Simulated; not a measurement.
# Fe2C2F6, LDA: a self-consistent calculation at fixed positions

Program: an electronic-structure code (development build), plane waves with its own PAW datasets. The cell is a known structure type with other elements put in, at an estimated volume. It was generated, and needn't be a real material.

## Input

Lengths are in Å, energies in eV and positions fractional. Keys for the starting density, mixing and convergence are left out.

```yaml
crystal:
  lattice:
    - [2.38294169, 4.12737314, 0.0]
    - [-2.38294169, 4.12737314, 0.0]
    - [-2.38294169, 1.37578774, 4.73178003]
  atoms:
    - { symbol: Fe, position: [0.0, 0.0, 0.0] }
    - { symbol: Fe, position: [0.5, 0.0, 0.5] }
    - { symbol: C, position: [0.25, 0.5, 0.75] }
    - { symbol: C, position: [0.75, 0.5, 0.25] }
    - { symbol: F, position: [0.528, 0.222, 0.75] }
    - { symbol: F, position: [0.25, 0.778, 0.75] }
    - { symbol: F, position: [0.972, 0.5, 0.75] }
    - { symbol: F, position: [0.472, 0.778, 0.25] }
    - { symbol: F, position: [0.75, 0.222, 0.25] }
    - { symbol: F, position: [0.028, 0.5, 0.25] }
kpoints:
  mp_grid: { grid: [5, 5, 4], shift: [0.0, 0.5, 0.0] }
magnetization:
  spin_polarized: false
scf:
  occupations: { method: methfessel_paxton, width: 0.0557 }
hamiltonian:
  pseudopotentials: { kind: paw }
  xc: lda
basis:
  ecutwfc: 420
```

## Result

- Free energy: -14063.8264 eV per cell, -1406.3826 eV per atom (its zero depends on the PAW datasets)
- Energy extrapolated to zero smearing: -14063.8264 eV per cell
- Valence electrons: 82
- k-points at the start of the run: 33
- Spin: not polarised

Electrons near each atom are the smooth valence density's integral over a sphere (radii in Å: Fe 1.40, C 1.06, F 0.96). The spheres may overlap, only waves up to 11 Å⁻¹ are summed, and the values aren't ionic charges.

| Atom | Electrons |
|---|---|
| Fe 1 | 15.75 |
| Fe 2 | 15.75 |
| C 3 | 5.70 |
| C 4 | 5.70 |
| F 5 | 6.89 |
| F 6 | 6.89 |
| F 7 | 6.89 |
| F 8 | 6.89 |
| F 9 | 6.89 |
| F 10 | 6.89 |

Long-wave Fourier components of the smooth valence density, as its integral over the cell times exp(-iG·r), in electrons:

| h k l | d, Å | Re | Im |
|---|---|---|---|
| 0 1 0 | 3.568 | 12.6 | 0.00 |
| 1 0 -1 | 3.568 | 12.6 | 0.00 |
| 1 1 1 | 3.568 | 12.6 | 0.00 |
| 0 1 2 | 2.691 | 31.6 | 0.00 |
| 1 0 1 | 2.691 | 31.6 | 0.00 |
| 1 1 -1 | 2.691 | 31.6 | 0.00 |
| 1 -1 -1 | 2.383 | 11.4 | 0.00 |
| 2 1 0 | 2.383 | 11.4 | 0.00 |
| 1 2 1 | 2.383 | 11.4 | 0.00 |
| 0 0 2 | 2.366 | -9.99 | 0.00 |
| 1 -1 0 | 2.128 | -19.3 | 0.00 |
| 1 -1 -2 | 2.128 | 19.3 | 0.00 |
| 2 1 1 | 2.128 | 19.3 | 0.00 |
| 1 2 2 | 2.128 | -19.3 | 0.00 |

This state isn't known to be the ground state.
